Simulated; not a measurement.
# Pt9B3Pr3, BLYP: a self-consistent calculation at fixed positions

Program: an electronic-structure code (development build), plane waves with its own PAW datasets. The cell is a slab in vacuum. It was generated, and needn't be a real material.

## Input

Lengths are in Å, energies in eV and positions fractional. Keys for the starting density, mixing and convergence are left out.

```yaml
crystal:
  lattice:
    - [6.795884, 0.0, 0.0]
    - [0.19962, -4.000068, 0.0]
    - [0.0, 0.0, 25.31626987]
  atoms:
    - { symbol: Pt, position: [0.227825, 0.510983, 0.39889103] }
    - { symbol: Pt, position: [0.841208, 0.523144, 0.52691357] }
    - { symbol: Pt, position: [0.456252, 0.538233, 0.64821322] }
    - { symbol: Pt, position: [0.430567, 0.014406, 0.33755935] }
    - { symbol: Pt, position: [0.039857, 0.025852, 0.46022043] }
    - { symbol: Pt, position: [0.640383, 0.030948, 0.5895786] }
    - { symbol: B, position: [0.521039, 0.51899, 0.36016402] }
    - { symbol: B, position: [0.141586, 0.516027, 0.4815001] }
    - { symbol: B, position: [0.752521, 0.535387, 0.61140314] }
    - { symbol: Pr, position: [0.91497, 0.98649, 0.33575247] }
    - { symbol: Pr, position: [0.544805, 0.041369, 0.46511139] }
    - { symbol: Pr, position: [0.140481, 0.030581, 0.59118969] }
    - { symbol: Pt, position: [0.789386, 0.510863, 0.4153708] }
    - { symbol: Pt, position: [0.410543, 0.518084, 0.53865719] }
    - { symbol: Pt, position: [0.014349, 0.564495, 0.66424754] }
kpoints:
  mp_grid: { grid: [3, 5, 1], shift: [0.0, 0.5, 0.0] }
magnetization:
  spin_polarized: false
scf:
  occupations: { method: fermi_dirac }
  lower_state_search: "off"
hamiltonian:
  pseudopotentials: { kind: paw }
  xc: blyp
efield:
  axis: 3
  dipole_correction: true
basis:
  ecutwfc: 420
```

## Result

- Free energy: -134280.2818 eV per cell, -8952.0188 eV per atom (its zero depends on the PAW datasets)
- Energy extrapolated to zero smearing: -134279.5370 eV per cell
- Valence electrons: 210
- k-points at the start of the run: 8
- Spin: not polarised

Electrons near each atom are the smooth valence density's integral over a sphere (radii in Å: Pt 1.40, B 1.15, Pr 1.40). The spheres may overlap, only waves up to 11 Å⁻¹ are summed, and the values aren't ionic charges.

| Atom | Electrons |
|---|---|
| Pt 1 | 17.06 |
| Pt 2 | 17.04 |
| Pt 3 | 16.86 |
| Pt 4 | 16.97 |
| Pt 5 | 17.10 |
| Pt 6 | 17.07 |
| B 7 | 2.79 |
| B 8 | 2.89 |
| B 9 | 2.90 |
| Pr 10 | 10.39 |
| Pr 11 | 10.48 |
| Pr 12 | 10.42 |
| Pt 13 | 17.12 |
| Pt 14 | 17.11 |
| Pt 15 | 16.88 |

Long-wave Fourier components of the smooth valence density, as its integral over the cell times exp(-iG·r), in electrons:

| h k l | d, Å | Re | Im |
|---|---|---|---|
| 0 0 1 | 25.316 | -163 | -0.33 |
| 0 0 2 | 12.658 | 60.3 | -0.38 |
| 0 0 3 | 8.439 | 23.0 | 0.84 |
| 1 0 0 | 6.787 | -2.95 | 1.38 |
| 1 0 1 | 6.556 | -1.18 | -4.85 |
| 1 0 -1 | 6.556 | 3.70 | -3.73 |
| 0 0 4 | 6.329 | -41.6 | 0.50 |
| 1 0 2 | 5.982 | 8.23 | 18.6 |
| 1 0 -2 | 5.982 | -1.88 | 1.38 |
| 1 0 3 | 5.289 | -14.8 | -33.7 |
| 1 0 -3 | 5.289 | -1.44 | 8.95 |
| 0 0 5 | 5.063 | 12.8 | -2.27 |
| 1 0 4 | 4.629 | 15.6 | 35.4 |
| 1 0 -4 | 4.629 | 4.34 | -19.7 |

This state isn't known to be the ground state.
